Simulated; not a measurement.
# KO2Cr, a composed functional: a self-consistent calculation at fixed positions

Program: an electronic-structure code (development build), plane waves with its own PAW datasets. The cell is a slab in vacuum. It was generated, and needn't be a real material.

## Input

Lengths are in Å, energies in eV and positions fractional. Keys for the starting density, mixing and convergence are left out.

```yaml
crystal:
  lattice:
    - [6.275679, 0.0, 0.0]
    - [0.651845, -3.089184, 0.0]
    - [0.0, 0.0, 15.402751]
  atoms:
    - { symbol: K, position: [0.977619, 0.864749, 0.054947] }
    - { symbol: O, position: [0.632933, 0.461563, 0.103066] }
    - { symbol: O, position: [0.291762, 0.123519, 0.023284] }
    - { symbol: Cr, position: [0.441239, 0.238869, 0.142071] }
kpoints:
  mp_grid: { grid: [3, 6, 1], shift: [0.5, 0.0, 0.0] }
magnetization:
  spin_polarized: true
scf:
  occupations: { method: gaussian, width: 0.1003 }
hamiltonian:
  pseudopotentials: { kind: paw }
  xc: { exchange: r2scan, correlation: pbe }
basis:
  ecutwfc: 500
```

## Result

- Free energy: -6058.9444 eV per cell, -1514.7361 eV per atom (its zero depends on the PAW datasets)
- Energy extrapolated to zero smearing: -6058.9442 eV per cell
- Valence electrons: 35
- k-points at the start of the run: 10
- Spin: collinear
- Total spin moment of the cell: about 3.0 μB

Electrons near each atom are the smooth valence density's integral over a sphere (radii in Å: K 1.40, O 0.95, Cr 1.40). The spheres may overlap, only waves up to 11 Å⁻¹ are summed, and the values aren't ionic charges. The spin moments are the program's own, from other spheres that don't overlap.

| Atom | Electrons | Spin moment, μB |
|---|---|---|
| K 1 | 7.92 | 0.00 |
| O 2 | 5.75 | -0.07 |
| O 3 | 5.44 | -0.64 |
| Cr 4 | 13.85 | 2.15 |

Long-wave Fourier components of the smooth valence density, as its integral over the cell times exp(-iG·r), in electrons:

| h k l | d, Å | Re | Im |
|---|---|---|---|
| 0 0 1 | 15.403 | 27.5 | -18.0 |
| 0 0 2 | 7.701 | 10.7 | -25.0 |
| 1 0 0 | 6.141 | -9.55 | -4.78 |
| 1 0 1 | 5.704 | -6.15 | 4.91 |
| 1 0 -1 | 5.704 | -3.61 | -12.8 |
| 0 0 3 | 5.134 | -3.84 | -19.0 |
| 1 0 2 | 4.801 | 4.09 | 7.69 |
| 1 0 -2 | 4.801 | 6.07 | -12.5 |
| 1 0 3 | 3.939 | 12.6 | 0.84 |
| 1 0 -3 | 3.939 | 11.6 | -5.03 |
| 0 0 4 | 3.851 | -8.61 | -7.23 |
| 1 0 4 | 3.262 | 12.5 | -10.3 |
| 1 0 -4 | 3.262 | 9.47 | 3.33 |
| 0 1 0 | 3.089 | 2.80 | -9.81 |

This state isn't known to be the ground state.
